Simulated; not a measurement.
# Cu2F4, r2SCAN: a self-consistent calculation at fixed positions

Program: an electronic-structure code (development build), plane waves with its own PAW datasets. The cell is a known structure type with other elements put in, at an estimated volume. It was generated, and needn't be a real material.

## Input

Lengths are in Å, energies in eV and positions fractional. Keys for the starting density, mixing and convergence are left out.

```yaml
crystal:
  lattice:
    - [4.72502976, 0.0, 0.0]
    - [0.0, 4.72502976, 0.0]
    - [0.0, 0.0, 3.10600623]
  atoms:
    - { symbol: Cu, position: [0.0, 0.0, 0.0], spin: 1.0 }
    - { symbol: Cu, position: [0.5, 0.5, 0.5], spin: 1.0 }
    - { symbol: F, position: [0.304, 0.304, 0.0] }
    - { symbol: F, position: [0.696, 0.696, 0.0] }
    - { symbol: F, position: [0.804, 0.196, 0.5] }
    - { symbol: F, position: [0.196, 0.804, 0.5] }
kpoints:
  mp_grid: { grid: [4, 4, 6], shift: [0.5, 0.5, 0.5] }
magnetization:
  spin_polarized: true
scf:
  occupations: { method: fermi_dirac }
hamiltonian:
  pseudopotentials: { kind: paw }
  xc: r2scan
basis:
  ecutwfc: 500
```

## Result

- Free energy: -16500.5568 eV per cell, -2750.0928 eV per atom (its zero depends on the PAW datasets)
- Energy extrapolated to zero smearing: -16500.5123 eV per cell
- Valence electrons: 66
- k-points at the start of the run: 9
- Spin: collinear
- Total spin moment of the cell: about 2.0 μB

Electrons near each atom are the smooth valence density's integral over a sphere (radii in Å: Cu 1.40, F 0.96). The spheres may overlap, only waves up to 11 Å⁻¹ are summed, and the values aren't ionic charges. The spin moments are the program's own, from other spheres that don't overlap.

| Atom | Electrons | Spin moment, μB |
|---|---|---|
| Cu 1 | 18.63 | 0.77 |
| Cu 2 | 18.63 | 0.77 |
| F 3 | 6.74 | 0.12 |
| F 4 | 6.74 | 0.12 |
| F 5 | 6.74 | 0.12 |
| F 6 | 6.74 | 0.12 |

Long-wave Fourier components of the smooth valence density, as its integral over the cell times exp(-iG·r), in electrons:

| h k l | d, Å | Re | Im |
|---|---|---|---|
| 1 1 0 | 3.341 | 32.5 | 0.00 |
| 1 -1 0 | 3.341 | 32.5 | 0.00 |
| 0 1 1 | 2.595 | 20.2 | 0.00 |
| 0 1 -1 | 2.595 | 20.2 | 0.00 |
| 1 0 1 | 2.595 | 20.2 | 0.00 |
| 1 0 -1 | 2.595 | 20.2 | 0.00 |
| 0 2 0 | 2.362 | 11.0 | 0.00 |
| 2 0 0 | 2.362 | 11.0 | 0.00 |
| 1 1 1 | 2.275 | -16.1 | 0.00 |
| 1 1 -1 | 2.275 | -16.1 | 0.00 |
| 1 -1 1 | 2.275 | 16.1 | 0.00 |
| 1 -1 -1 | 2.275 | 16.1 | 0.00 |
| 1 2 0 | 2.113 | 10.0 | 0.00 |
| 1 -2 0 | 2.113 | -10.0 | 0.00 |

This state isn't known to be the ground state.
